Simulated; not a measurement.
# U6Si2, a composed functional: a self-consistent calculation at fixed positions

Program: an electronic-structure code (development build), plane waves with its own PAW datasets. The cell matches entry 2106537 of the Crystallography Open Database, at 1.000 times its volume per atom.

## Input

Lengths are in Å, energies in eV and positions fractional. Keys for the starting density, mixing and convergence are left out.

```yaml
crystal:
  lattice:
    - [-3.0165, 3.0165, 4.345]
    - [3.0165, -3.0165, 4.345]
    - [3.0165, 3.0165, -4.345]
  atoms:
    - { symbol: U, position: [0.726, 0.226, 0.952] }
    - { symbol: U, position: [0.226, 0.274, 0.5] }
    - { symbol: U, position: [0.274, 0.774, 0.048] }
    - { symbol: U, position: [0.774, 0.726, 0.5] }
    - { symbol: U, position: [0.75, 0.25, 0.5] }
    - { symbol: U, position: [0.25, 0.75, 0.5] }
    - { symbol: Si, position: [0.25, 0.25, 0.0] }
    - { symbol: Si, position: [0.75, 0.75, 0.0] }
kpoints:
  mp_grid: { grid: [4, 4, 4], shift: [0.0, 0.0, 0.0] }
magnetization:
  spin_polarized: false
scf:
  occupations: { method: fermi_dirac }
  lower_state_search: standard
hamiltonian:
  pseudopotentials: { kind: paw }
  xc: { exchange: r2scan, correlation: pbesol }
basis:
  ecutwfc: 500
```

## Result

- Free energy: -85973.8647 eV per cell, -10746.7331 eV per atom (its zero depends on the PAW datasets)
- Energy extrapolated to zero smearing: -85973.6338 eV per cell
- Valence electrons: 92
- k-points at the start of the run: 13
- Spin: not polarised

Electrons near each atom are the smooth valence density's integral over a sphere (radii in Å: U 1.40, Si 1.40). The spheres may overlap, only waves up to 11 Å⁻¹ are summed, and the values aren't ionic charges.

| Atom | Electrons |
|---|---|
| U 1 | 11.36 |
| U 2 | 11.36 |
| U 3 | 11.36 |
| U 4 | 11.36 |
| U 5 | 11.37 |
| U 6 | 11.37 |
| Si 7 | 3.61 |
| Si 8 | 3.61 |

Long-wave Fourier components of the smooth valence density, as the integral over the cell of the density times exp(-iG·r), in electrons:

| h k l | d, Å | Re | Im |
|---|---|---|---|
| 1 1 -1 | 4.345 | 13.0 | 0.00 |
| 0 0 1 | 4.266 | -13.7 | 0.00 |
| 1 -1 0 | 4.266 | -13.7 | 0.00 |
| 0 2 -1 | 3.044 | 8.15 | 0.00 |
| 1 1 0 | 3.044 | 8.15 | 0.00 |
| 1 1 -2 | 3.044 | 8.15 | 0.00 |
| 2 0 -1 | 3.044 | 8.15 | 0.00 |
| 1 -1 1 | 3.017 | -7.54 | 0.00 |
| 1 -1 -1 | 3.017 | -7.54 | 0.00 |
| 2 -1 -1 | 2.577 | -4.72 | 0.00 |
| 0 1 1 | 2.577 | 4.72 | 0.00 |
| 0 1 -2 | 2.577 | -4.72 | 0.00 |
| 1 0 1 | 2.577 | -4.72 | 0.00 |
| 1 0 -2 | 2.577 | 4.72 | 0.00 |

This state isn't known to be the ground state.
